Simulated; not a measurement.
# Ir4InSr, a composed functional: a self-consistent calculation at fixed positions

Program: an electronic-structure code (development build), plane waves with its own PAW datasets. The cell is a known structure type with other elements put in, at an estimated volume. It was generated, and needn't be a real material.

## Input

Lengths are in Å, energies in eV and positions fractional. Keys for the starting density, mixing and convergence are left out.

```yaml
crystal:
  lattice:
    - [0.0, 3.738047, 3.738047]
    - [3.738047, 0.0, 3.738047]
    - [3.738047, 3.738047, 0.0]
  atoms:
    - { symbol: Ir, position: [0.6254, 0.6254, 0.6254] }
    - { symbol: Ir, position: [0.1238, 0.6254, 0.6254] }
    - { symbol: Ir, position: [0.6254, 0.6254, 0.1238] }
    - { symbol: Ir, position: [0.6254, 0.1238, 0.6254] }
    - { symbol: In, position: [0.0, 0.0, 0.0] }
    - { symbol: Sr, position: [0.25, 0.25, 0.25] }
kpoints:
  mp_grid: { grid: [4, 4, 4], shift: [0.0, 0.0, 0.0] }
magnetization:
  spin_polarized: false
scf:
  occupations: { method: fermi_dirac }
  lower_state_search: "off"
hamiltonian:
  pseudopotentials: { kind: paw }
  xc: { exchange: rpbe, correlation: vwn5 }
basis:
  ecutwfc: 420
```

## Result

- Free energy: -57414.0987 eV per cell, -9569.0165 eV per atom (its zero depends on the PAW datasets)
- Energy extrapolated to zero smearing: -57414.0199 eV per cell
- Valence electrons: 91
- k-points at the start of the run: 8
- Spin: not polarised

Electrons near each atom are the smooth valence density's integral over a sphere (radii in Å: Ir 1.40, In 1.40, Sr 1.40). The spheres may overlap, only waves up to 11 Å⁻¹ are summed, and the values aren't ionic charges.

| Atom | Electrons |
|---|---|
| Ir 1 | 16.21 |
| Ir 2 | 16.21 |
| Ir 3 | 16.21 |
| Ir 4 | 16.21 |
| In 5 | 11.42 |
| Sr 6 | 8.35 |

Long-wave Fourier components of the smooth valence density, as its integral over the cell times exp(-iG·r), in electrons:

| h k l | d, Å | Re | Im |
|---|---|---|---|
| 0 0 1 | 4.316 | -8.58 | 11.9 |
| 0 1 0 | 4.316 | -8.58 | 11.9 |
| 1 0 0 | 4.316 | -8.58 | 11.9 |
| 1 1 1 | 4.316 | -8.58 | -11.9 |
| 0 1 1 | 3.738 | 2.74 | 0.00 |
| 1 0 1 | 3.738 | 2.74 | 0.00 |
| 1 1 0 | 3.738 | 2.74 | 0.00 |
| 0 1 -1 | 2.643 | 10.5 | 0.00 |
| 1 0 -1 | 2.643 | 10.5 | 0.00 |
| 1 1 2 | 2.643 | 10.5 | 0.00 |
| 1 2 1 | 2.643 | 10.5 | 0.00 |
| 1 -1 0 | 2.643 | 10.5 | 0.00 |
| 2 1 1 | 2.643 | 10.5 | 0.00 |
| 0 1 2 | 2.254 | 15.6 | 12.9 |

This state isn't known to be the ground state.
